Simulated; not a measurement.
# Cs4Ge2S8, r2SCAN: a self-consistent calculation at fixed positions

Program: an electronic-structure code (development build), plane waves with its own PAW datasets. The cell is strained, with displaced atoms. It was generated, and needn't be a real material.

## Input

Lengths are in Å, energies in eV and positions fractional. Keys for the starting density, mixing and convergence are left out.

```yaml
crystal:
  lattice:
    - [-0.017646, 7.086605, 0.007193]
    - [7.125624, -3.56094, 0.000781]
    - [-2.038751, 3.540225, -7.989947]
  atoms:
    - { symbol: Cs, position: [0.176693, 0.042478, 0.721695] }
    - { symbol: Cs, position: [0.852332, 0.95792, 0.28635] }
    - { symbol: Cs, position: [0.38188, 0.695545, 0.877543] }
    - { symbol: Cs, position: [0.574421, 0.311688, 0.150883] }
    - { symbol: Ge, position: [0.149807, 0.595769, 0.297221] }
    - { symbol: Ge, position: [0.854527, 0.360498, 0.696299] }
    - { symbol: S, position: [0.290403, 0.861148, 0.278154] }
    - { symbol: S, position: [0.692161, 0.117569, 0.720848] }
    - { symbol: S, position: [0.109654, 0.393238, 0.121705] }
    - { symbol: S, position: [0.873551, 0.656321, 0.899197] }
    - { symbol: S, position: [0.327056, 0.655426, 0.475978] }
    - { symbol: S, position: [0.199134, 0.406754, 0.573396] }
    - { symbol: S, position: [0.642508, 0.352541, 0.534123] }
    - { symbol: S, position: [0.84584, 0.621432, 0.459993] }
kpoints:
  mp_grid: { grid: [3, 3, 3], shift: [0.5, 0.0, 0.0] }
magnetization:
  spin_polarized: false
scf:
  occupations: { method: fermi_dirac }
  lower_state_search: "off"
hamiltonian:
  pseudopotentials: { kind: paw }
  xc: r2scan
basis:
  ecutwfc: 500
```

## Result

- Free energy: -38603.8853 eV per cell, -2757.4204 eV per atom (its zero depends on the PAW datasets)
- Energy extrapolated to zero smearing: -38603.8853 eV per cell
- Valence electrons: 112
- k-points at the start of the run: 14
- Spin: not polarised

Electrons near each atom are the smooth valence density's integral over a sphere (radii in Å: Cs 1.40, Ge 1.40, S 1.32). The spheres may overlap, only waves up to 11 Å⁻¹ are summed, and the values aren't ionic charges.

| Atom | Electrons |
|---|---|
| Cs 1 | 6.71 |
| Cs 2 | 6.69 |
| Cs 3 | 6.72 |
| Cs 4 | 6.70 |
| Ge 5 | 14.73 |
| Ge 6 | 13.91 |
| S 7 | 5.69 |
| S 8 | 5.91 |
| S 9 | 5.97 |
| S 10 | 5.28 |
| S 11 | 5.46 |
| S 12 | 5.50 |
| S 13 | 5.36 |
| S 14 | 5.53 |

Long-wave Fourier components of the smooth valence density, as its integral over the cell times exp(-iG·r), in electrons:

| h k l | d, Å | Re | Im |
|---|---|---|---|
| 0 0 1 | 7.992 | -15.5 | -0.12 |
| 0 1 0 | 6.897 | -24.0 | 0.15 |
| 1 -1 1 | 6.112 | 10.7 | -0.85 |
| 1 0 0 | 6.095 | 14.4 | -3.14 |
| 0 1 -1 | 6.005 | -9.53 | -1.17 |
| 1 -1 0 | 5.664 | -27.7 | 1.73 |
| 1 0 1 | 5.638 | -20.0 | -1.32 |
| 0 1 1 | 4.681 | 20.7 | 4.79 |
| 1 -1 2 | 4.316 | 13.7 | -1.60 |
| 1 0 -1 | 4.316 | 9.96 | 0.29 |
| 0 0 2 | 3.996 | -21.1 | -1.80 |
| 1 -2 1 | 3.949 | 10.4 | -4.83 |
| 1 1 0 | 3.931 | 9.04 | 4.24 |
| 0 1 -2 | 3.900 | 21.6 | 2.58 |

This state isn't known to be the ground state.
